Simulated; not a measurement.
# TiNaS2, a composed functional: a self-consistent calculation at fixed positions

Program: an electronic-structure code (development build), plane waves with its own PAW datasets. The cell is strained, with displaced atoms. It was generated, and needn't be a real material.

## Input

Lengths are in Å, energies in eV and positions fractional. Keys for the starting density, mixing and convergence are left out.

```yaml
crystal:
  lattice:
    - [1.668723, 3.014266, 0.004449]
    - [-1.739385, 3.055062, 0.010016]
    - [-1.726838, 1.048464, 6.925245]
  atoms:
    - { symbol: Ti, position: [0.021237, 0.963385, 0.001326], spin: 1.0 }
    - { symbol: Na, position: [0.499588, 0.017962, 0.485092] }
    - { symbol: S, position: [0.279656, 0.444512, 0.836208] }
    - { symbol: S, position: [0.747081, 0.515707, 0.192801] }
kpoints:
  mp_grid: { grid: [6, 6, 3], shift: [0, 0, 0] }
magnetization:
  spin_polarized: true
scf:
  occupations: { method: fermi_dirac, width: 0.018 }
hamiltonian:
  pseudopotentials: { kind: paw }
  xc: { exchange: pbe, correlation: pbe, exx: { coeff: 0.339 } }
basis:
  ecutwfc: 420
```

## Result

- Free energy: -5797.4719 eV per cell, -1449.3680 eV per atom (its zero depends on the PAW datasets)
- Energy extrapolated to zero smearing: -5797.4719 eV per cell
- Valence electrons: 33
- k-points at the start of the run: 56
- Spin: collinear
- Total spin moment of the cell: about 1.0 μB

Electrons near each atom are the smooth valence density's integral over a sphere (radii in Å: Ti 1.40, Na 1.40, S 1.32). The spheres may overlap, only waves up to 11 Å⁻¹ are summed, and the values aren't ionic charges. The spin moments are the program's own, from other spheres that don't overlap.

| Atom | Electrons | Spin moment, μB |
|---|---|---|
| Ti 1 | 11.41 | 0.70 |
| Na 2 | 8.24 | 0.01 |
| S 3 | 5.70 | 0.00 |
| S 4 | 5.61 | -0.01 |

Long-wave Fourier components of the smooth valence density, as its integral over the cell times exp(-iG·r), in electrons:

| h k l | d, Å | Re | Im |
|---|---|---|---|
| 0 0 1 | 6.920 | 6.98 | -1.30 |
| 0 0 2 | 3.460 | 10.7 | 1.95 |
| 1 1 0 | 3.000 | 0.01 | 1.42 |
| 0 1 1 | 2.973 | -0.77 | 1.69 |
| 1 1 1 | 2.916 | 8.80 | 0.79 |
| 1 0 0 | 2.912 | -0.04 | -0.93 |
| 0 1 0 | 2.879 | 8.50 | 0.26 |
| 1 0 -1 | 2.830 | 8.81 | -1.52 |
| 1 1 -1 | 2.614 | 16.0 | -0.13 |
| 0 1 2 | 2.604 | 15.7 | 1.64 |
| 1 0 1 | 2.559 | 15.7 | -0.88 |
| 1 1 2 | 2.455 | -2.46 | 0.38 |
| 0 1 -1 | 2.427 | -2.16 | 2.22 |
| 1 0 -2 | 2.401 | -2.35 | 0.17 |

This state isn't known to be the ground state.
